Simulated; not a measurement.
# PrCo2O6, PBE +U: a self-consistent calculation at fixed positions

Program: an electronic-structure code (development build), plane waves with its own PAW datasets. The cell is a known structure type with other elements put in, at an estimated volume. It was generated, and needn't be a real material.

## Input

Lengths are in Å, energies in eV and positions fractional. Keys for the starting density, mixing and convergence are left out.

```yaml
crystal:
  lattice:
    - [0.0, 3.8044646, 0.0]
    - [4.95139597, -1.9022323, 0.0]
    - [-1.56756388, 1.9022323, -6.1154023]
  atoms:
    - { symbol: Pr, position: [0.0, 0.0, 0.0], spin: 2.0 }
    - { symbol: Co, position: [0.82356, 0.25605, 0.60893], spin: 3.0 }
    - { symbol: Co, position: [0.17644, 0.74395, 0.39107], spin: 3.0 }
    - { symbol: O, position: [0.97718, 0.64608, 0.69172] }
    - { symbol: O, position: [0.02282, 0.35392, 0.30828] }
    - { symbol: O, position: [0.65272, 0.20014, 0.8947] }
    - { symbol: O, position: [0.34728, 0.79986, 0.1053] }
    - { symbol: O, position: [0.28053, 0.15575, 0.59469] }
    - { symbol: O, position: [0.71947, 0.84425, 0.40531] }
kpoints:
  mp_grid: { grid: [5, 4, 3], shift: [0.0, 0.0, 0.0] }
magnetization:
  spin_polarized: true
scf:
  occupations: { method: gaussian, width: 0.0793 }
hamiltonian:
  pseudopotentials: { kind: paw }
  xc: pbe
  hubbard:
    projectors: all-electron-ortho-atomic
    sites:
      - { species: Co, l: d, u_eff: 2.17 }
      - { species: Pr, l: f, u_eff: 7.44 }
basis:
  ecutwfc: 420
```

## Result

- Free energy: -20584.2685 eV per cell, -2287.1409 eV per atom (its zero depends on the PAW datasets)
- Energy extrapolated to zero smearing: -20584.2661 eV per cell
- Valence electrons: 83
- k-points at the start of the run: 31 (the crystal's symmetry wasn't imposed)
- Spin: collinear
- Total spin moment of the cell: about 7.0 μB

Electrons near each atom are the smooth valence density's integral over a sphere (radii in Å: Pr 1.40, Co 1.39, O 0.95). The spheres may overlap, only waves up to 11 Å⁻¹ are summed, and the values aren't ionic charges. The spin moments are the program's own, from other spheres that don't overlap.

| Atom | Electrons | Spin moment, μB |
|---|---|---|
| Pr 1 | 10.55 | 1.86 |
| Co 2 | 17.15 | 1.99 |
| Co 3 | 17.15 | 2.02 |
| O 4 | 5.59 | 0.08 |
| O 5 | 5.59 | 0.13 |
| O 6 | 5.61 | 0.17 |
| O 7 | 5.61 | 0.14 |
| O 8 | 5.55 | 0.01 |
| O 9 | 5.55 | 0.00 |

Long-wave Fourier components of the smooth valence density, as its integral over the cell times exp(-iG·r), in electrons:

| h k l | d, Å | Re | Im |
|---|---|---|---|
| 0 0 1 | 6.115 | -18.1 | 0.01 |
| 0 1 0 | 4.796 | 10.5 | 0.02 |
| 0 1 -1 | 4.332 | -12.0 | -0.01 |
| 1 0 0 | 3.483 | 20.5 | 0.00 |
| 1 -1 1 | 3.483 | 20.5 | 0.00 |
| 0 1 1 | 3.388 | 26.7 | 0.02 |
| 1 0 1 | 3.317 | -24.1 | -0.01 |
| 1 -1 0 | 3.317 | -24.0 | 0.01 |
| 0 0 2 | 3.058 | 9.55 | -0.05 |
| 0 1 -2 | 2.929 | 29.4 | -0.01 |
| 1 0 -1 | 2.801 | 5.62 | 0.00 |
| 1 -1 2 | 2.801 | 5.61 | 0.00 |
| 1 0 2 | 2.558 | 6.04 | 0.00 |
| 1 -1 -1 | 2.558 | 6.06 | 0.00 |

This state isn't known to be the ground state. An open f shell has many self-consistent states, and a run often ends in a higher one.
